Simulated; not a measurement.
# Ni2Sb2S2, a composed functional +U: a self-consistent calculation at fixed positions

Program: an electronic-structure code (development build), plane waves with its own PAW datasets. The cell is a known structure type with other elements put in, then strained and with its atoms displaced. It was generated, and needn't be a real material.

## Input

Lengths are in Å, energies in eV and positions fractional. Keys for the starting density, mixing and convergence are left out.

```yaml
crystal:
  lattice:
    - [4.902817, -0.007925, 0.037501]
    - [-0.009517, 5.890425, -0.025022]
    - [0.027766, -0.015427, 3.605762]
  atoms:
    - { symbol: Ni, position: [0.229466, 0.019309, 0.986438] }
    - { symbol: Ni, position: [0.683293, 0.537628, 0.548965] }
    - { symbol: Sb, position: [0.01908, 0.381787, 0.029197] }
    - { symbol: Sb, position: [0.931533, 0.87124, 0.570682] }
    - { symbol: S, position: [0.44216, 0.631519, 0.001107] }
    - { symbol: S, position: [0.567436, 0.111675, 0.481986] }
kpoints:
  mp_grid: { grid: [4, 3, 5], shift: [0.5, 0.0, 0.0] }
magnetization:
  spin_polarized: false
scf:
  occupations: { method: gaussian, width: 0.0441 }
  lower_state_search: "off"
hamiltonian:
  pseudopotentials: { kind: paw }
  xc:
    exchange: { pbe: { weight: 1.0, kappa: 0.979, mu: 0.2299 } }
    correlation: lyp
  hubbard:
    projectors: all-electron-ortho-atomic
    sites: [{ species: Ni, l: d, u_eff: 2.67 }]
basis:
  ecutwfc: 420
```

## Result

- Free energy: -26487.9715 eV per cell, -4414.6619 eV per atom (its zero depends on the PAW datasets)
- Energy extrapolated to zero smearing: -26487.9704 eV per cell
- Valence electrons: 78
- k-points at the start of the run: 30
- Spin: not polarised

Electrons near each atom are the smooth valence density's integral over a sphere (radii in Å: Ni 1.38, Sb 1.40, S 1.32). The spheres may overlap, only waves up to 11 Å⁻¹ are summed, and the values aren't ionic charges.

| Atom | Electrons |
|---|---|
| Ni 1 | 18.02 |
| Ni 2 | 18.26 |
| Sb 3 | 13.21 |
| Sb 4 | 13.46 |
| S 5 | 5.57 |
| S 6 | 5.48 |

Eigenvalues of the Hubbard occupation matrices (for one spin):

- Ni 1 3d: 0.80 0.83 0.94 0.96 0.96
- Ni 2 3d: 0.79 0.82 0.95 0.96 0.96

Long-wave Fourier components of the smooth valence density, as its integral over the cell times exp(-iG·r), in electrons:

| h k l | d, Å | Re | Im |
|---|---|---|---|
| 0 1 0 | 5.890 | 0.20 | 2.91 |
| 1 0 0 | 4.902 | 10.0 | 2.53 |
| 1 -1 0 | 3.774 | 13.7 | -20.1 |
| 1 1 0 | 3.762 | -0.55 | -24.4 |
| 0 0 1 | 3.605 | 1.47 | 7.84 |
| 0 1 -1 | 3.087 | 15.3 | -13.7 |
| 0 1 1 | 3.063 | 5.51 | -12.2 |
| 0 2 0 | 2.945 | 25.8 | 2.80 |
| 1 0 1 | 2.926 | 4.05 | -30.8 |
| 1 0 -1 | 2.883 | 12.4 | -31.7 |
| 1 -1 1 | 2.630 | -6.64 | 15.3 |
| 1 1 1 | 2.611 | -6.80 | -11.6 |
| 1 1 -1 | 2.595 | -8.96 | -17.5 |
| 1 -1 -1 | 2.585 | -19.4 | 1.25 |

This state isn't known to be the ground state.
